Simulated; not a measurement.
# Al2HgSe4Si, a composed functional: a self-consistent calculation at fixed positions

Program: an electronic-structure code (development build), plane waves with its own PAW datasets. The cell is a crystal's, with a point defect. It was generated, and needn't be a real material.

## Input

Lengths are in Å, energies in eV and positions fractional. Keys for the starting density, mixing and convergence are left out.

```yaml
crystal:
  lattice:
    - [0.077256, 5.700389, 0.08413]
    - [5.843564, 0.077256, -0.086947]
    - [3.042209, 2.809675, -5.404547]
  atoms:
    - { symbol: Al, position: [0.769222, 0.248723, 0.48734] }
    - { symbol: Hg, position: [0.991171, 0.012501, 0.005338] }
    - { symbol: Se, position: [0.397217, 0.396735, 0.736698] }
    - { symbol: Se, position: [0.597657, 0.125871, 0.263825] }
    - { symbol: Se, position: [0.879033, 0.845732, 0.732476] }
    - { symbol: Se, position: [0.142808, 0.591737, 0.265957] }
    - { symbol: Al, position: [0.487008, 0.488981, 0.021046] }
    - { symbol: Si, position: [0.993929, 0.469544, 0.777311] }
kpoints:
  mp_grid: { grid: [4, 4, 4], shift: [0.5, 0.0, 0.0] }
magnetization:
  spin_polarized: false
scf:
  occupations: { method: fermi_dirac, width: 0.0106 }
  lower_state_search: "off"
hamiltonian:
  pseudopotentials: { kind: paw }
  xc: { exchange: r2scan, correlation: pbesol }
total_charge: -1
basis:
  ecutwfc: 500
```

## Result

- Free energy: -37494.3559 eV per cell, -4686.7945 eV per atom (its zero depends on the PAW datasets)
- Energy extrapolated to zero smearing: -37494.3554 eV per cell
- Valence electrons: 95
- k-points at the start of the run: 32
- Spin: not polarised

Electrons near each atom are the smooth valence density's integral over a sphere (radii in Å: Al 1.40, Hg 1.40, Se 1.40, Si 1.40). The spheres may overlap, only waves up to 11 Å⁻¹ are summed, and the values aren't ionic charges.

| Atom | Electrons |
|---|---|
| Al 1 | 2.24 |
| Hg 2 | 18.97 |
| Se 3 | 15.40 |
| Se 4 | 15.38 |
| Se 5 | 15.44 |
| Se 6 | 15.34 |
| Al 7 | 2.49 |
| Si 8 | 3.87 |

Long-wave Fourier components of the smooth valence density, as its integral over the cell times exp(-iG·r), in electrons:

| h k l | d, Å | Re | Im |
|---|---|---|---|
| 0 0 1 | 5.399 | 12.2 | 1.80 |
| 0 1 1 | 5.204 | 10.1 | -4.60 |
| 1 0 0 | 5.102 | 14.2 | 0.91 |
| 0 1 0 | 5.072 | 7.49 | -2.85 |
| 1 0 1 | 4.978 | 11.3 | 3.11 |
| 1 1 1 | 4.135 | 16.3 | -2.73 |
| 1 -1 0 | 4.023 | 13.5 | 1.55 |
| 1 -1 -1 | 3.293 | 10.3 | -41.3 |
| 1 1 0 | 3.283 | 11.7 | 44.7 |
| 1 1 2 | 3.283 | 17.6 | -46.7 |
| 1 -1 1 | 3.163 | 17.4 | 44.1 |
| 0 1 2 | 3.107 | 18.6 | -3.31 |
| 1 0 -1 | 3.085 | 15.9 | -2.01 |
| 0 1 -1 | 3.023 | 16.1 | 1.53 |

This state isn't known to be the ground state.
